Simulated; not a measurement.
# CoZrCl6, PBE: a self-consistent calculation at fixed positions

Program: an electronic-structure code (development build), plane waves with its own PAW datasets. The cell is disordered. It was generated, and needn't be a real material.

## Input

Lengths are in Å, energies in eV and positions fractional. Keys for the starting density, mixing and convergence are left out.

```yaml
crystal:
  lattice:
    - [6.611796, -0.472597, -0.343757]
    - [-0.532571, 5.502839, -0.572689]
    - [-0.014726, 0.745946, 7.874284]
  atoms:
    - { symbol: Co, position: [0.127104, 0.642835, 0.74037] }
    - { symbol: Zr, position: [0.882412, 0.082933, 0.449417] }
    - { symbol: Cl, position: [0.504752, 0.28562, 0.1457] }
    - { symbol: Cl, position: [0.527363, 0.49097, 0.566006] }
    - { symbol: Cl, position: [0.080655, 0.139027, 0.955899] }
    - { symbol: Cl, position: [0.904118, 0.641865, 0.102525] }
    - { symbol: Cl, position: [0.595332, 0.89529, 0.873144] }
    - { symbol: Cl, position: [0.342974, 0.767674, 0.271114] }
kpoints:
  mp_grid: { grid: [3, 4, 3], shift: [0.0, 0.0, 0.0] }
magnetization:
  spin_polarized: false
scf:
  occupations: { method: fermi_dirac }
  lower_state_search: "off"
hamiltonian:
  pseudopotentials: { kind: paw }
  xc: pbe
basis:
  ecutwfc: 420
```

## Result

- Free energy: -15778.3198 eV per cell, -1972.2900 eV per atom (its zero depends on the PAW datasets)
- Energy extrapolated to zero smearing: -15777.9059 eV per cell
- Valence electrons: 71
- k-points at the start of the run: 19
- Spin: not polarised

Electrons near each atom are the smooth valence density's integral over a sphere (radii in Å: Co 1.39, Zr 1.40, Cl 1.28). The spheres may overlap, only waves up to 11 Å⁻¹ are summed, and the values aren't ionic charges.

| Atom | Electrons |
|---|---|
| Co 1 | 15.55 |
| Zr 2 | 9.44 |
| Cl 3 | 5.89 |
| Cl 4 | 5.99 |
| Cl 5 | 5.96 |
| Cl 6 | 5.94 |
| Cl 7 | 5.94 |
| Cl 8 | 5.95 |

Long-wave Fourier components of the smooth valence density, as its integral over the cell times exp(-iG·r), in electrons:

| h k l | d, Å | Re | Im |
|---|---|---|---|
| 0 0 1 | 7.894 | 2.33 | 6.51 |
| 1 0 0 | 6.539 | 7.65 | -4.62 |
| 0 1 0 | 5.485 | -3.51 | 10.8 |
| 1 0 -1 | 5.197 | -7.46 | -11.9 |
| 1 0 1 | 4.888 | 8.43 | 6.06 |
| 1 -1 0 | 4.582 | -7.70 | 3.87 |
| 0 1 -1 | 4.545 | 11.4 | 8.21 |
| 0 1 1 | 4.465 | -8.46 | -5.91 |
| 1 -1 -1 | 4.012 | 2.63 | 1.16 |
| 0 0 2 | 3.947 | -5.28 | -1.40 |
| 1 -1 1 | 3.916 | -5.39 | -16.2 |
| 1 1 0 | 3.903 | 9.98 | 12.8 |
| 1 1 -1 | 3.572 | -5.60 | 0.97 |
| 1 0 -2 | 3.476 | 0.72 | 12.5 |

This state isn't known to be the ground state.
